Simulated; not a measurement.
# Bi2O4ILa, a composed functional: a self-consistent calculation at fixed positions

Program: an electronic-structure code (development build), plane waves with its own PAW datasets. The cell is a known structure type with other elements put in, at an estimated volume, with no exact symmetry. It was generated, and needn't be a real material.

## Input

Lengths are in Å, energies in eV and positions fractional. Keys for the starting density, mixing and convergence are left out.

```yaml
crystal:
  lattice:
    - [3.90241953, 0.03744968, 0.00059063]
    - [0.03744968, 3.85683824, -0.0229393]
    - [0.00143752, -0.05589222, 9.51834848]
  atoms:
    - { symbol: Bi, position: [0.500474, 0.516797, 0.73889] }
    - { symbol: Bi, position: [0.505695, 0.501003, 0.27244] }
    - { symbol: O, position: [0.506455, 0.997892, 0.85213] }
    - { symbol: O, position: [9.9e-05, 0.49663, 0.852234] }
    - { symbol: O, position: [0.483158, 0.003426, 0.133114] }
    - { symbol: O, position: [0.988192, 0.500145, 0.143129] }
    - { symbol: I, position: [0.003314, 0.999714, 0.503363] }
    - { symbol: La, position: [0.994853, 0.004708, 0.005397] }
kpoints:
  mp_grid: { grid: [5, 5, 2], shift: [0.5, 0.5, 0.5] }
magnetization:
  spin_polarized: false
scf:
  occupations: { method: fermi_dirac }
  lower_state_search: "off"
hamiltonian:
  pseudopotentials: { kind: paw }
  xc: { exchange: { rpw86: 0.38, pbe: 0.62 }, correlation: lyp }
basis:
  ecutwfc: 420
```

## Result

- Free energy: -40906.5911 eV per cell, -5113.3239 eV per atom (its zero depends on the PAW datasets)
- Energy extrapolated to zero smearing: -40906.5911 eV per cell
- Valence electrons: 82
- k-points at the start of the run: 25
- Spin: not polarised

Electrons near each atom are the smooth valence density's integral over a sphere (radii in Å: Bi 1.40, O 0.95, I 1.40, La 1.40). The spheres may overlap, only waves up to 11 Å⁻¹ are summed, and the values aren't ionic charges.

| Atom | Electrons |
|---|---|
| Bi 1 | 12.80 |
| Bi 2 | 12.65 |
| O 3 | 5.75 |
| O 4 | 5.74 |
| O 5 | 5.73 |
| O 6 | 5.74 |
| I 7 | 15.18 |
| La 8 | 8.51 |

Long-wave Fourier components of the smooth valence density, as the integral over the cell of the density times exp(-iG·r), in electrons:

| h k l | d, Å | Re | Im |
|---|---|---|---|
| 0 0 1 | 9.518 | 5.51 | 0.59 |
| 0 0 2 | 4.759 | -5.89 | 0.20 |
| 1 0 0 | 3.902 | -1.32 | 0.35 |
| 0 1 0 | 3.856 | -1.30 | 0.78 |
| 1 0 1 | 3.611 | -4.38 | 0.13 |
| 1 0 -1 | 3.610 | -4.46 | 0.62 |
| 0 1 -1 | 3.589 | -3.02 | -0.58 |
| 0 1 1 | 3.559 | -4.89 | -0.11 |
| 0 0 3 | 3.173 | -17.8 | -1.90 |
| 1 0 2 | 3.018 | 28.8 | -2.10 |
| 1 0 -2 | 3.017 | 29.5 | 1.23 |
| 0 1 -2 | 3.014 | 30.2 | 0.92 |
| 0 1 2 | 2.979 | 29.9 | -2.75 |
| 1 1 0 | 2.770 | 10.0 | -1.89 |

This state isn't known to be the ground state.
